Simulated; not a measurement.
# Rb2KF6V, a composed functional: a self-consistent calculation at fixed positions

Program: an electronic-structure code (development build), plane waves with its own PAW datasets. The cell is a slab in vacuum. It was generated, and needn't be a real material.

## Input

Lengths are in Å, energies in eV and positions fractional. Keys for the starting density, mixing and convergence are left out.

```yaml
crystal:
  lattice:
    - [6.032117, 0.0, 0.0]
    - [3.239284, 5.388913, 0.0]
    - [0.0, 0.0, 14.189305]
  atoms:
    - { symbol: Rb, position: [0.444344, 0.461968, 0.215387] }
    - { symbol: Rb, position: [0.790687, 0.788507, 0.043134] }
    - { symbol: K, position: [0.784852, 0.803114, 0.299279] }
    - { symbol: F, position: [0.973527, 0.418767, 0.202824] }
    - { symbol: F, position: [0.406385, 0.988715, 0.204363] }
    - { symbol: F, position: [0.277317, 0.832153, 0.053572] }
    - { symbol: F, position: [0.829472, 0.274854, 0.049849] }
    - { symbol: F, position: [0.265621, 0.274914, 0.055993] }
    - { symbol: F, position: [0.964195, 0.9927, 0.202893] }
    - { symbol: V, position: [0.124789, 0.12892, 0.133106] }
kpoints:
  mp_grid: { grid: [4, 4, 1], shift: [0.0, 0.5, 0.0] }
magnetization:
  spin_polarized: true
scf:
  occupations: { method: fermi_dirac, width: 0.1211 }
hamiltonian:
  pseudopotentials: { kind: paw }
  xc: { exchange: { slater: 0.27, pbe: 0.73 }, correlation: lyp }
basis:
  ecutwfc: 420
```

## Result

- Free energy: -15701.5547 eV per cell, -1570.1555 eV per atom (its zero depends on the PAW datasets)
- Energy extrapolated to zero smearing: -15701.4109 eV per cell
- Valence electrons: 82
- k-points at the start of the run: 8
- Spin: collinear
- Total spin moment of the cell: about 1.7 μB

Electrons near each atom are the smooth valence density's integral over a sphere (radii in Å: Rb 1.40, K 1.40, F 0.96, V 1.40). The spheres may overlap, only waves up to 11 Å⁻¹ are summed, and the values aren't ionic charges. The spin moments are the program's own, from other spheres that don't overlap.

| Atom | Electrons | Spin moment, μB |
|---|---|---|
| Rb 1 | 7.42 | 0.00 |
| Rb 2 | 7.42 | 0.00 |
| K 3 | 7.89 | 0.00 |
| F 4 | 6.74 | 0.01 |
| F 5 | 6.77 | 0.01 |
| F 6 | 6.67 | 0.01 |
| F 7 | 6.67 | 0.00 |
| F 8 | 6.69 | 0.01 |
| F 9 | 6.73 | 0.01 |
| V 10 | 13.71 | 1.17 |

Long-wave Fourier components of the smooth valence density, as its integral over the cell times exp(-iG·r), in electrons:

| h k l | d, Å | Re | Im |
|---|---|---|---|
| 0 0 1 | 14.189 | 41.9 | -55.0 |
| 0 0 2 | 7.095 | -8.70 | -38.1 |
| 0 1 0 | 5.389 | 13.5 | -6.02 |
| 1 1 0 | 5.356 | -6.55 | -13.2 |
| 1 0 0 | 5.170 | 13.4 | -4.97 |
| 0 1 1 | 5.038 | 3.61 | -18.3 |
| 0 1 -1 | 5.038 | 11.3 | 0.31 |
| 1 1 1 | 5.011 | -8.05 | -7.58 |
| 1 1 -1 | 5.011 | 8.17 | -17.2 |
| 1 0 1 | 4.858 | 5.04 | -17.4 |
| 1 0 -1 | 4.858 | 11.4 | 0.41 |
| 0 0 3 | 4.730 | -6.72 | -5.53 |
| 0 1 2 | 4.291 | -15.0 | -10.2 |
| 0 1 -2 | 4.291 | 12.7 | 6.75 |

This state isn't known to be the ground state.
